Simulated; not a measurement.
# S2NaCr, r2SCAN: a self-consistent calculation at fixed positions

Program: an electronic-structure code (development build), plane waves with its own PAW datasets. The cell is strained, with displaced atoms. It was generated, and needn't be a real material.

## Input

Lengths are in Å, energies in eV and positions fractional. Keys for the starting density, mixing and convergence are left out.

```yaml
crystal:
  lattice:
    - [3.53472, 0.008345, -0.086517]
    - [-1.760133, 2.934553, -0.00332]
    - [-1.925743, 0.875445, 6.465923]
  atoms:
    - { symbol: S, position: [0.302421, 0.730875, 0.803837] }
    - { symbol: S, position: [0.652968, 0.179318, 0.206908] }
    - { symbol: Na, position: [0.435843, 0.522314, 0.483883] }
    - { symbol: Cr, position: [0.050664, 0.037608, 0.000696] }
kpoints:
  mp_grid: { grid: [6, 6, 3], shift: [0.0, 0.5, 0.0] }
magnetization:
  spin_polarized: false
scf:
  occupations: { method: gaussian, width: 0.0783 }
  lower_state_search: "off"
hamiltonian:
  pseudopotentials: { kind: paw }
  xc: r2scan
basis:
  ecutwfc: 500
```

## Result

- Free energy: -6685.0863 eV per cell, -1671.2716 eV per atom (its zero depends on the PAW datasets)
- Energy extrapolated to zero smearing: -6685.0765 eV per cell
- Valence electrons: 35
- k-points at the start of the run: 54
- Spin: not polarised

Electrons near each atom are the smooth valence density's integral over a sphere (radii in Å: S 1.32, Na 1.40, Cr 1.40). The spheres may overlap, only waves up to 11 Å⁻¹ are summed, and the values aren't ionic charges.

| Atom | Electrons |
|---|---|
| S 1 | 5.51 |
| S 2 | 5.62 |
| Na 3 | 8.42 |
| Cr 4 | 13.76 |

Long-wave Fourier components of the smooth valence density, as the integral over the cell of the density times exp(-iG·r), in electrons:

| h k l | d, Å | Re | Im |
|---|---|---|---|
| 0 0 1 | 6.430 | 7.50 | -0.98 |
| 0 0 2 | 3.215 | 11.5 | 1.62 |
| 1 -1 -1 | 2.998 | 3.36 | -3.60 |
| 1 0 0 | 2.968 | 0.36 | -5.89 |
| 1 0 -1 | 2.942 | 10.1 | -1.86 |
| 0 1 0 | 2.918 | 3.24 | -1.04 |
| 1 -1 0 | 2.862 | 10.0 | 3.31 |
| 0 1 1 | 2.786 | 11.1 | -3.46 |
| 1 -1 -2 | 2.591 | 18.0 | 1.19 |
| 0 1 -1 | 2.544 | 17.7 | -2.26 |
| 1 0 1 | 2.502 | 15.6 | 0.61 |
| 1 0 -2 | 2.454 | 1.29 | -3.82 |
| 1 -1 1 | 2.349 | 1.29 | -3.93 |
| 0 1 2 | 2.303 | -0.40 | -2.69 |

This state isn't known to be the ground state. Spin polarisation was switched off, and a magnetic state may lie much lower.
